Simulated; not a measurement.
# Bi2O9SrTa2, a composed functional: a self-consistent calculation at fixed positions

Program: an electronic-structure code (development build), plane waves with its own PAW datasets. The cell matches entry 1531920 of the Crystallography Open Database, at 1.000 times its volume per atom.

## Input

Lengths are in Å, energies in eV and positions fractional. Keys for the starting density, mixing and convergence are left out.

```yaml
crystal:
  lattice:
    - [-1.9635, 1.9635, 12.571]
    - [1.9635, -1.9635, 12.571]
    - [1.9635, 1.9635, -12.571]
  atoms:
    - { symbol: Bi, position: [0.2007, 0.2007, 0.0] }
    - { symbol: Bi, position: [0.7993, 0.7993, 0.0] }
    - { symbol: O, position: [0.5, 0.5, 0.0] }
    - { symbol: O, position: [0.3479, 0.3479, 0.0] }
    - { symbol: O, position: [0.6521, 0.6521, 0.0] }
    - { symbol: Sr, position: [0.0, 0.0, 0.0] }
    - { symbol: O, position: [0.75, 0.25, 0.5] }
    - { symbol: O, position: [0.25, 0.75, 0.5] }
    - { symbol: O, position: [0.5756, 0.0756, 0.5] }
    - { symbol: O, position: [0.0756, 0.5756, 0.5] }
    - { symbol: O, position: [0.4244, 0.9244, 0.5] }
    - { symbol: O, position: [0.9244, 0.4244, 0.5] }
    - { symbol: Ta, position: [0.414, 0.414, 0.0] }
    - { symbol: Ta, position: [0.586, 0.586, 0.0] }
kpoints:
  mp_grid: { grid: [5, 5, 6], shift: [0.5, 0.5, 0.5] }
magnetization:
  spin_polarized: false
scf:
  occupations: { method: methfessel_paxton, width: 0.176 }
  lower_state_search: "off"
hamiltonian:
  pseudopotentials: { kind: paw }
  xc:
    exchange: { pbe: { weight: 1.0, kappa: 0.511, mu: 0.2516 } }
    correlation: { pbe: { weight: 1.0, beta: 0.0658 } }
basis:
  ecutwfc: 420
```

## Result

- Free energy: -53456.9808 eV per cell, -3818.3558 eV per atom (its zero depends on the PAW datasets)
- Energy extrapolated to zero smearing: -53456.9827 eV per cell
- Valence electrons: 120
- k-points at the start of the run: 45
- Spin: not polarised

Electrons near each atom are the smooth valence density's integral over a sphere (radii in Å: Bi 1.40, O 0.95, Sr 1.40, Ta 1.40). The spheres may overlap, only waves up to 11 Å⁻¹ are summed, and the values aren't ionic charges.

| Atom | Electrons |
|---|---|
| Bi 1 | 12.54 |
| Bi 2 | 12.54 |
| O 3 | 5.71 |
| O 4 | 5.90 |
| O 5 | 5.90 |
| Sr 6 | 8.06 |
| O 7 | 5.65 |
| O 8 | 5.65 |
| O 9 | 5.80 |
| O 10 | 5.80 |
| O 11 | 5.80 |
| O 12 | 5.80 |
| Ta 13 | 12.64 |
| Ta 14 | 12.64 |

Long-wave Fourier components of the smooth valence density, as its integral over the cell times exp(-iG·r), in electrons:

| h k l | d, Å | Re | Im |
|---|---|---|---|
| 1 1 -1 | 12.571 | 1.92 | 0.00 |
| 2 2 -2 | 6.285 | 5.05 | 0.00 |
| 3 3 -3 | 4.190 | -21.4 | 0.00 |
| 1 0 -1 | 3.880 | -13.2 | 0.00 |
| 0 1 0 | 3.880 | -13.2 | 0.00 |
| 0 1 -1 | 3.880 | -13.2 | 0.00 |
| 1 0 0 | 3.880 | -13.2 | 0.00 |
| 2 1 -2 | 3.556 | -3.68 | 0.00 |
| 1 2 -2 | 3.556 | -3.68 | 0.00 |
| 1 2 -1 | 3.556 | -3.68 | 0.00 |
| 2 1 -1 | 3.556 | -3.68 | 0.00 |
| 4 4 -4 | 3.143 | -11.9 | 0.00 |
| 2 3 -3 | 3.095 | 27.7 | 0.00 |
| 3 2 -3 | 3.095 | 27.7 | 0.00 |

This state isn't known to be the ground state.
